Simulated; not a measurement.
# Hg2I4, PBE: a self-consistent calculation at fixed positions

Program: an electronic-structure code (development build), plane waves with its own PAW datasets. The cell is a known structure type with other elements put in, at an estimated volume. It was generated, and needn't be a real material.

## Input

Lengths are in Å, energies in eV and positions fractional. Keys for the starting density, mixing and convergence are left out.

```yaml
crystal:
  lattice:
    - [4.230746, 0.0, 0.0]
    - [-2.115373, 3.663936, 0.0]
    - [0.0, 0.0, 13.640164]
  atoms:
    - { symbol: Hg, position: [0.33333, 0.66667, 0.0] }
    - { symbol: Hg, position: [0.66666, 0.33333, 0.5] }
    - { symbol: I, position: [0.33333, 0.66667, 0.375] }
    - { symbol: I, position: [0.66666, 0.33333, 0.875] }
    - { symbol: I, position: [0.0, 0.0, 0.625] }
    - { symbol: I, position: [0.0, 0.0, 0.125] }
kpoints:
  mp_grid: { grid: [5, 5, 2], shift: [0.0, 0.0, 0.0] }
magnetization:
  spin_polarized: false
scf:
  occupations: { method: fermi_dirac }
  lower_state_search: "off"
hamiltonian:
  pseudopotentials: { kind: paw }
  xc: pbe
basis:
  ecutwfc: 420
```

## Result

- Free energy: -57679.7010 eV per cell, -9613.2835 eV per atom (its zero depends on the PAW datasets)
- Energy extrapolated to zero smearing: -57679.7005 eV per cell
- Valence electrons: 108
- k-points at the start of the run: 10
- Spin: not polarised

Electrons near each atom are the smooth valence density's integral over a sphere (radii in Å: Hg 1.40, I 1.40). The spheres may overlap, only waves up to 11 Å⁻¹ are summed, and the values aren't ionic charges.

| Atom | Electrons |
|---|---|
| Hg 1 | 18.48 |
| Hg 2 | 18.48 |
| I 3 | 15.06 |
| I 4 | 15.06 |
| I 5 | 15.07 |
| I 6 | 15.07 |

Long-wave Fourier components of the smooth valence density, as the integral over the cell of the density times exp(-iG·r), in electrons:

| h k l | d, Å | Re | Im |
|---|---|---|---|
| 0 0 2 | 6.820 | 35.9 | 0.00 |
| 1 0 0 | 3.664 | -2.59 | 0.00 |
| 1 -1 0 | 3.664 | -2.59 | 0.00 |
| 0 1 0 | 3.664 | -2.59 | 0.00 |
| 1 0 1 | 3.538 | -14.1 | -10.2 |
| 1 0 -1 | 3.538 | 14.1 | -10.2 |
| 1 -1 1 | 3.538 | 14.1 | 10.2 |
| 1 -1 -1 | 3.538 | -14.1 | 10.2 |
| 0 1 1 | 3.538 | 14.1 | 10.2 |
| 0 1 -1 | 3.538 | -14.1 | 10.2 |
| 0 0 4 | 3.410 | -17.2 | 0.00 |
| 1 0 2 | 3.228 | -13.2 | -32.2 |
| 1 0 -2 | 3.228 | -13.2 | 32.2 |
| 1 -1 2 | 3.228 | -13.2 | -32.2 |

This state isn't known to be the ground state.
